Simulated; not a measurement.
# VRu, PBE: a self-consistent calculation at fixed positions

Program: an electronic-structure code (development build), plane waves with its own PAW datasets. The cell is a known structure type with other elements put in, then strained and with its atoms displaced. It was generated, and needn't be a real material.

## Input

Lengths are in Å, energies in eV and positions fractional. Keys for the starting density, mixing and convergence are left out.

```yaml
crystal:
  lattice:
    - [3.049843, 0.025055, -0.004934]
    - [0.025055, 3.061729, -0.009598]
    - [-0.004934, -0.009598, 3.045916]
  atoms:
    - { symbol: V, position: [0.536559, 0.457205, 0.518089] }
    - { symbol: Ru, position: [0.976148, 0.056548, 0.996219] }
kpoints:
  mp_grid: { grid: [6, 6, 6], shift: [0.0, 0.5, 0.5] }
magnetization:
  spin_polarized: false
scf:
  occupations: { method: fermi_dirac }
  lower_state_search: "off"
hamiltonian:
  pseudopotentials: { kind: paw }
  xc: pbe
basis:
  ecutwfc: 420
```

## Result

- Free energy: -8791.3760 eV per cell, -4395.6880 eV per atom (its zero depends on the PAW datasets)
- Energy extrapolated to zero smearing: -8791.3331 eV per cell
- Valence electrons: 29
- k-points at the start of the run: 108
- Spin: not polarised

Electrons near each atom are the smooth valence density's integral over a sphere (radii in Å: V 1.40, Ru 1.40). The spheres may overlap, only waves up to 11 Å⁻¹ are summed, and the values aren't ionic charges.

| Atom | Electrons |
|---|---|
| V 1 | 12.58 |
| Ru 2 | 15.37 |

Long-wave Fourier components of the smooth valence density, as its integral over the cell times exp(-iG·r), in electrons:

| h k l | d, Å | Re | Im |
|---|---|---|---|
| 0 1 0 | 3.061 | 1.05 | -5.73 |
| 1 0 0 | 3.050 | 1.47 | 3.43 |
| 0 0 1 | 3.046 | 1.41 | 1.20 |
| 1 1 0 | 2.178 | 12.7 | -1.09 |
| 0 1 -1 | 2.166 | 11.8 | -0.10 |
| 1 0 -1 | 2.159 | 12.5 | 0.10 |
| 0 1 1 | 2.152 | 12.2 | -1.14 |
| 1 0 1 | 2.152 | 12.1 | -0.95 |
| 1 -1 0 | 2.143 | 10.9 | 0.18 |
| 1 1 -1 | 1.778 | -0.34 | -1.78 |
| 1 1 1 | 1.766 | -0.35 | -0.46 |
| 1 -1 1 | 1.754 | -0.05 | 5.00 |
| 1 -1 -1 | 1.751 | -0.47 | 3.85 |
| 0 2 0 | 1.531 | 5.75 | -0.14 |

This state isn't known to be the ground state.
